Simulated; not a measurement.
# Eu4Zn4As6, PBE: a self-consistent calculation at fixed positions

Program: an electronic-structure code (development build), plane waves with its own PAW datasets. The cell is strained, with displaced atoms. It was generated, and needn't be a real material.

## Input

Lengths are in Å, energies in eV and positions fractional. Keys for the starting density, mixing and convergence are left out.

```yaml
crystal:
  lattice:
    - [-0.026337, 4.22578, -0.037987]
    - [8.176159, -2.162507, 0.122018]
    - [-1.103907, 2.203939, -9.585971]
  atoms:
    - { symbol: Eu, position: [0.303045, 0.869388, 0.326407] }
    - { symbol: Eu, position: [0.732874, 0.162092, 0.67219] }
    - { symbol: Eu, position: [0.410446, 0.750537, 0.966502] }
    - { symbol: Eu, position: [0.650274, 0.285586, 0.051808] }
    - { symbol: Zn, position: [0.06442, 0.757942, 0.657601] }
    - { symbol: Zn, position: [0.986795, 0.224243, 0.313117] }
    - { symbol: Zn, position: [0.40134, 0.484339, 0.65003] }
    - { symbol: Zn, position: [0.597192, 0.528259, 0.345734] }
    - { symbol: As, position: [0.081892, 0.013966, 0.868352] }
    - { symbol: As, position: [0.908848, 0.958209, 0.140698] }
    - { symbol: As, position: [0.182812, 0.507601, 0.213256] }
    - { symbol: As, position: [0.837399, 0.467523, 0.796929] }
    - { symbol: As, position: [0.38888, 0.230453, 0.479264] }
    - { symbol: As, position: [0.658858, 0.792893, 0.556529] }
kpoints:
  mp_grid: { grid: [5, 3, 2], shift: [0.5, 0.0, 0.0] }
magnetization:
  spin_polarized: false
scf:
  occupations: { method: fermi_dirac }
  lower_state_search: "off"
hamiltonian:
  pseudopotentials: { kind: paw }
  xc: pbe
basis:
  ecutwfc: 420
```

## Result

- Free energy: -77462.3525 eV per cell, -5533.0252 eV per atom (its zero depends on the PAW datasets)
- Energy extrapolated to zero smearing: -77460.6108 eV per cell
- Valence electrons: 206
- k-points at the start of the run: 16
- Spin: not polarised

Electrons near each atom are the smooth valence density's integral over a sphere (radii in Å: Eu 1.40, Zn 1.40, As 1.40). The spheres may overlap, only waves up to 11 Å⁻¹ are summed, and the values aren't ionic charges.

| Atom | Electrons |
|---|---|
| Eu 1 | 14.79 |
| Eu 2 | 14.85 |
| Eu 3 | 14.71 |
| Eu 4 | 14.71 |
| Zn 5 | 11.36 |
| Zn 6 | 11.23 |
| Zn 7 | 11.29 |
| Zn 8 | 11.25 |
| As 9 | 13.99 |
| As 10 | 14.15 |
| As 11 | 14.23 |
| As 12 | 14.21 |
| As 13 | 14.18 |
| As 14 | 14.20 |

Long-wave Fourier components of the smooth valence density, as its integral over the cell times exp(-iG·r), in electrons:

| h k l | d, Å | Re | Im |
|---|---|---|---|
| 0 0 1 | 9.551 | -9.66 | -0.61 |
| 0 1 0 | 8.098 | 0.55 | -0.63 |
| 0 1 -1 | 6.599 | 8.84 | 2.13 |
| 0 1 1 | 5.826 | 2.63 | 0.51 |
| 0 0 2 | 4.776 | -14.2 | -8.33 |
| 0 1 -2 | 4.360 | 14.6 | 1.41 |
| 0 2 0 | 4.049 | -6.21 | 13.7 |
| 1 -1 1 | 4.048 | 1.18 | -1.72 |
| 1 0 0 | 4.000 | -3.72 | 3.11 |
| 1 0 1 | 3.977 | -0.91 | 4.50 |
| 1 -1 0 | 3.968 | 1.44 | 2.25 |
| 0 2 -1 | 3.909 | 8.70 | 11.3 |
| 0 1 2 | 3.905 | 17.3 | 4.74 |
| 0 2 1 | 3.570 | 30.2 | 1.62 |

This state isn't known to be the ground state.
